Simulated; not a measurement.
# Os4S8, PBE: a self-consistent calculation at fixed positions

Program: an electronic-structure code (development build), plane waves with its own PAW datasets. The cell is a crystal's, with a point defect. It was generated, and needn't be a real material.

## Input

Lengths are in Å, energies in eV and positions fractional. Keys for the starting density, mixing and convergence are left out.

```yaml
crystal:
  lattice:
    - [5.450045, -0.000695, 0.034953]
    - [-0.000695, 5.487731, -0.025559]
    - [0.034953, -0.025559, 5.379902]
  atoms:
    - { symbol: Os, position: [0.002687, 0.024738, 0.988442] }
    - { symbol: Os, position: [0.488632, 0.98049, 0.494198] }
    - { symbol: Os, position: [0.512934, 0.45711, 0.003463] }
    - { symbol: S, position: [0.972936, 0.467062, 0.501398] }
    - { symbol: S, position: [0.627578, 0.625868, 0.6351] }
    - { symbol: S, position: [0.861204, 0.392483, 0.119478] }
    - { symbol: S, position: [0.126991, 0.877279, 0.371601] }
    - { symbol: S, position: [0.393067, 0.14115, 0.88113] }
    - { symbol: S, position: [0.405317, 0.374346, 0.362742] }
    - { symbol: Os, position: [0.155967, 0.622103, 0.872112] }
    - { symbol: S, position: [0.897498, 0.117567, 0.610581] }
    - { symbol: S, position: [0.638652, 0.874243, 0.110237] }
kpoints:
  mp_grid: { grid: [4, 4, 4], shift: [0.0, 0.5, 0.5] }
magnetization:
  spin_polarized: false
scf:
  occupations: { method: fermi_dirac }
  lower_state_search: "off"
hamiltonian:
  pseudopotentials: { kind: paw }
  xc: pbe
basis:
  ecutwfc: 420
```

## Result

- Free energy: -52745.3158 eV per cell, -4395.4430 eV per atom (its zero depends on the PAW datasets)
- Energy extrapolated to zero smearing: -52745.2251 eV per cell
- Valence electrons: 112
- k-points at the start of the run: 32
- Spin: not polarised

Electrons near each atom are the smooth valence density's integral over a sphere (radii in Å: Os 1.40, S 1.32). The spheres may overlap, only waves up to 11 Å⁻¹ are summed, and the values aren't ionic charges.

| Atom | Electrons |
|---|---|
| Os 1 | 15.70 |
| Os 2 | 15.60 |
| Os 3 | 16.59 |
| S 4 | 5.94 |
| S 5 | 5.90 |
| S 6 | 6.26 |
| S 7 | 5.87 |
| S 8 | 6.42 |
| S 9 | 5.97 |
| Os 10 | 15.25 |
| S 11 | 6.00 |
| S 12 | 5.85 |

Long-wave Fourier components of the smooth valence density, as the integral over the cell of the density times exp(-iG·r), in electrons:

| h k l | d, Å | Re | Im |
|---|---|---|---|
| 0 1 0 | 5.487 | 2.29 | 1.27 |
| 1 0 0 | 5.450 | -5.05 | -6.03 |
| 0 0 1 | 5.379 | 15.5 | 6.37 |
| 1 -1 0 | 3.867 | 0.48 | -0.79 |
| 1 1 0 | 3.866 | 10.3 | 4.86 |
| 0 1 -1 | 3.860 | -7.94 | 1.89 |
| 1 0 1 | 3.853 | 14.7 | 1.19 |
| 0 1 1 | 3.824 | -15.9 | -5.10 |
| 1 0 -1 | 3.804 | 4.45 | -7.66 |
| 1 -1 1 | 3.164 | 16.1 | -5.18 |
| 1 1 1 | 3.143 | 18.8 | 9.70 |
| 1 1 -1 | 3.136 | 27.8 | 7.11 |
| 1 -1 -1 | 3.117 | 20.6 | 2.58 |
| 0 2 0 | 2.744 | 25.6 | -1.38 |

This state isn't known to be the ground state.
